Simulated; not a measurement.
# Y2Ge2K2S8, PBE: a self-consistent calculation at fixed positions

Program: an electronic-structure code (development build), plane waves with its own PAW datasets. The cell is strained, with displaced atoms. It was generated, and needn't be a real material.

## Input

Lengths are in Å, energies in eV and positions fractional. Keys for the starting density, mixing and convergence are left out.

```yaml
crystal:
  lattice:
    - [6.612347, -0.005804, -0.005823]
    - [-0.005996, 6.845536, -0.00218]
    - [-2.755285, -0.000276, 8.444958]
  atoms:
    - { symbol: "Y", position: [0.247032, 0.464338, 0.5369] }
    - { symbol: "Y", position: [0.793119, 0.988183, 0.463108] }
    - { symbol: Ge, position: [0.789449, 0.52615, 0.679322] }
    - { symbol: Ge, position: [0.20717, 0.025344, 0.299705] }
    - { symbol: K, position: [0.301254, 0.483461, 0.081233] }
    - { symbol: K, position: [0.724106, 0.018324, 0.958616] }
    - { symbol: S, position: [0.604046, 0.515037, 0.84872] }
    - { symbol: S, position: [0.401062, 0.03686, 0.160992] }
    - { symbol: S, position: [0.984206, 0.765273, 0.705474] }
    - { symbol: S, position: [0.916355, 0.231011, 0.286408] }
    - { symbol: S, position: [0.978935, 0.243122, 0.713178] }
    - { symbol: S, position: [0.989487, 0.793678, 0.27452] }
    - { symbol: S, position: [0.58395, 0.581166, 0.452545] }
    - { symbol: S, position: [0.477228, 0.13098, 0.57197] }
kpoints:
  mp_grid: { grid: [3, 3, 2], shift: [0.0, 0.5, 0.0] }
magnetization:
  spin_polarized: false
scf:
  occupations: { method: methfessel_paxton, width: 0.1002 }
  lower_state_search: "off"
hamiltonian:
  pseudopotentials: { kind: paw }
  xc: pbe
basis:
  ecutwfc: 420
```

## Result

- Free energy: -26594.2963 eV per cell, -1899.5926 eV per atom (its zero depends on the PAW datasets)
- Energy extrapolated to zero smearing: -26594.2963 eV per cell
- Valence electrons: 116
- k-points at the start of the run: 10
- Spin: not polarised

Electrons near each atom are the smooth valence density's integral over a sphere (radii in Å: Y 1.40, Ge 1.40, K 1.40, S 1.32). The spheres may overlap, only waves up to 11 Å⁻¹ are summed, and the values aren't ionic charges.

| Atom | Electrons |
|---|---|
| Y 1 | 8.67 |
| Y 2 | 8.88 |
| Ge 3 | 13.75 |
| Ge 4 | 13.45 |
| K 5 | 7.80 |
| K 6 | 7.82 |
| S 7 | 5.32 |
| S 8 | 5.48 |
| S 9 | 5.56 |
| S 10 | 5.37 |
| S 11 | 5.33 |
| S 12 | 5.47 |
| S 13 | 5.53 |
| S 14 | 5.28 |

Long-wave Fourier components of the smooth valence density, as the integral over the cell of the density times exp(-iG·r), in electrons:

| h k l | d, Å | Re | Im |
|---|---|---|---|
| 0 0 1 | 8.443 | -22.5 | -1.97 |
| 0 1 0 | 6.846 | 1.91 | -5.18 |
| 1 0 0 | 6.284 | 7.19 | 6.18 |
| 1 0 -1 | 6.016 | 17.8 | -2.39 |
| 0 1 -1 | 5.319 | 4.41 | 27.0 |
| 0 1 1 | 5.316 | -0.20 | -26.5 |
| 1 -1 0 | 4.634 | 11.8 | -4.34 |
| 1 1 0 | 4.625 | -0.28 | 1.03 |
| 1 -1 -1 | 4.522 | -7.61 | 9.40 |
| 1 1 -1 | 4.516 | 2.94 | 10.1 |
| 1 0 1 | 4.425 | -30.7 | -2.73 |
| 0 0 2 | 4.221 | -6.36 | -5.96 |
| 1 0 -2 | 4.152 | -14.7 | 1.23 |
| 1 -1 1 | 3.719 | -3.22 | 2.12 |

This state isn't known to be the ground state.
